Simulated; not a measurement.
# PtCoO2, r2SCAN +U: a self-consistent calculation at fixed positions

Program: an electronic-structure code (development build), plane waves with its own PAW datasets. The cell is a known structure type with other elements put in, then strained and with its atoms displaced. It was generated, and needn't be a real material.

## Input

Lengths are in Å, energies in eV and positions fractional. Keys for the starting density, mixing and convergence are left out.

```yaml
crystal:
  lattice:
    - [1.397755, 2.497368, -0.125863]
    - [-1.391793, 2.493926, -0.086958]
    - [-0.083489, -1.921171, 6.087402]
  atoms:
    - { symbol: Pt, position: [0.058933, 0.963673, 0.017997] }
    - { symbol: Co, position: [0.535493, 0.61449, 0.513078] }
    - { symbol: O, position: [0.091414, 0.119083, 0.385179] }
    - { symbol: O, position: [0.892729, 0.926412, 0.645915] }
kpoints:
  mp_grid: { grid: [7, 7, 3], shift: [0.0, 0.0, 0.5] }
magnetization:
  spin_polarized: true
scf:
  occupations: { method: gaussian, width: 0.2798 }
hamiltonian:
  pseudopotentials: { kind: paw }
  xc: r2scan
  hubbard: { projectors: atomic, sites: [{ species: Co, l: d, u_eff: 1.9 }] }
basis:
  ecutwfc: 500
```

## Result

- Free energy: -18799.8266 eV per cell, -4699.9566 eV per atom (its zero depends on the PAW datasets)
- Energy extrapolated to zero smearing: -18799.7888 eV per cell
- Valence electrons: 47
- k-points at the start of the run: 74
- Spin: collinear
- Total spin moment of the cell: about 0.4 μB

Electrons near each atom are the smooth valence density's integral over a sphere (radii in Å: Pt 1.40, Co 1.39, O 0.95). The spheres may overlap, only waves up to 11 Å⁻¹ are summed, and the values aren't ionic charges. The spin moments are the program's own, from other spheres that don't overlap.

| Atom | Electrons | Spin moment, μB |
|---|---|---|
| Pt 1 | 16.81 | 0.30 |
| Co 2 | 19.86 | 0.06 |
| O 3 | 6.01 | 0.01 |
| O 4 | 5.91 | 0.00 |

Eigenvalues of the Hubbard occupation matrices (spin up; spin down):

- Co 2 3d: 0.52 0.53 0.96 0.96 0.98; 0.48 0.50 0.96 0.96 0.98

Long-wave Fourier components of the smooth valence density, as its integral over the cell times exp(-iG·r), in electrons:

| h k l | d, Å | Re | Im |
|---|---|---|---|
| 0 0 1 | 5.998 | -7.40 | 0.24 |
| 0 0 2 | 2.999 | 22.3 | -4.36 |
| 1 1 -1 | 2.494 | 5.02 | 8.29 |
| 0 1 0 | 2.405 | 5.98 | 8.29 |
| 1 0 0 | 2.391 | 3.05 | -0.27 |
| 1 0 -1 | 2.389 | 18.0 | -3.78 |
| 0 1 -1 | 2.359 | 15.4 | -3.64 |
| 1 1 0 | 2.348 | 16.8 | -10.1 |
| 1 1 -2 | 2.261 | 8.50 | -7.46 |
| 0 1 1 | 2.124 | 7.79 | -4.97 |
| 1 0 1 | 2.084 | 9.28 | -5.91 |
| 1 0 -2 | 2.080 | -7.02 | -1.42 |
| 0 1 -2 | 2.032 | -6.17 | 7.78 |
| 0 0 3 | 1.999 | 1.38 | -1.21 |

This state isn't known to be the ground state.
